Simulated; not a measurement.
# In4Tl4Se8, PBE: a self-consistent calculation at fixed positions

Program: an electronic-structure code (development build), plane waves with its own PAW datasets. The cell is strained, with displaced atoms. It was generated, and needn't be a real material.

## Input

Lengths are in Å, energies in eV and positions fractional. Keys for the starting density, mixing and convergence are left out.

```yaml
crystal:
  lattice:
    - [-7.816664, -0.000363, 6.628473]
    - [3.90798, -3.908067, 3.314036]
    - [3.908322, 3.908387, 3.314011]
  atoms:
    - { symbol: In, position: [0.121335, 0.616522, 0.621892] }
    - { symbol: In, position: [0.618343, 0.131404, 0.123409] }
    - { symbol: In, position: [0.372459, 0.870434, 0.880036] }
    - { symbol: In, position: [0.873014, 0.375686, 0.375531] }
    - { symbol: Tl, position: [0.122531, 0.125749, 0.118176] }
    - { symbol: Tl, position: [0.622774, 0.623744, 0.61949] }
    - { symbol: Tl, position: [0.37742, 0.372462, 0.379413] }
    - { symbol: Tl, position: [0.880281, 0.875356, 0.880824] }
    - { symbol: Se, position: [0.416823, 0.916081, 0.24953] }
    - { symbol: Se, position: [0.915045, 0.410331, 0.756447] }
    - { symbol: Se, position: [0.333428, 0.491366, 0.833866] }
    - { symbol: Se, position: [0.838036, 0.993039, 0.341772] }
    - { symbol: Se, position: [0.087591, 0.585906, 0.242022] }
    - { symbol: Se, position: [0.585799, 0.076405, 0.749389] }
    - { symbol: Se, position: [0.166594, 0.006134, 0.665582] }
    - { symbol: Se, position: [0.667565, 0.505695, 0.167175] }
kpoints:
  mp_grid: { grid: [2, 3, 3], shift: [0.0, 0.0, 0.0] }
magnetization:
  spin_polarized: false
scf:
  occupations: { method: fermi_dirac }
  lower_state_search: "off"
hamiltonian:
  pseudopotentials: { kind: paw }
  xc: pbe
basis:
  ecutwfc: 420
```

## Result

- Free energy: -111926.9959 eV per cell, -6995.4372 eV per atom (its zero depends on the PAW datasets)
- Energy extrapolated to zero smearing: -111926.9952 eV per cell
- Valence electrons: 232
- k-points at the start of the run: 10
- Spin: not polarised

Electrons near each atom are the smooth valence density's integral over a sphere (radii in Å: In 1.40, Tl 1.40, Se 1.40). The spheres may overlap, only waves up to 11 Å⁻¹ are summed, and the values aren't ionic charges.

| Atom | Electrons |
|---|---|
| In 1 | 11.69 |
| In 2 | 11.70 |
| In 3 | 11.72 |
| In 4 | 11.71 |
| Tl 5 | 11.17 |
| Tl 6 | 11.16 |
| Tl 7 | 11.16 |
| Tl 8 | 11.17 |
| Se 9 | 15.21 |
| Se 10 | 15.16 |
| Se 11 | 15.14 |
| Se 12 | 15.10 |
| Se 13 | 15.14 |
| Se 14 | 15.14 |
| Se 15 | 15.12 |
| Se 16 | 15.17 |

Long-wave Fourier components of the smooth valence density, as the integral over the cell of the density times exp(-iG·r), in electrons:

| h k l | d, Å | Re | Im |
|---|---|---|---|
| 1 0 0 | 10.111 | 0.33 | -0.52 |
| 0 0 1 | 6.184 | 0.83 | 0.01 |
| 0 1 0 | 6.184 | -0.21 | -0.60 |
| 1 0 -1 | 5.527 | -27.4 | -1.99 |
| 1 -1 0 | 5.527 | -26.6 | 0.05 |
| 2 0 0 | 5.056 | 1.68 | 0.05 |
| 1 1 0 | 5.055 | -0.53 | -0.35 |
| 1 0 1 | 5.055 | 0.62 | -0.50 |
| 0 1 1 | 5.055 | 2.32 | 0.83 |
| 1 -1 -1 | 4.850 | 0.67 | -1.15 |
| 1 1 1 | 4.252 | -0.05 | -0.92 |
| 2 0 -1 | 4.121 | 0.86 | 0.33 |
| 2 -1 0 | 4.121 | 1.57 | 0.65 |
| 2 -1 -1 | 3.908 | 17.3 | 2.09 |

This state isn't known to be the ground state.
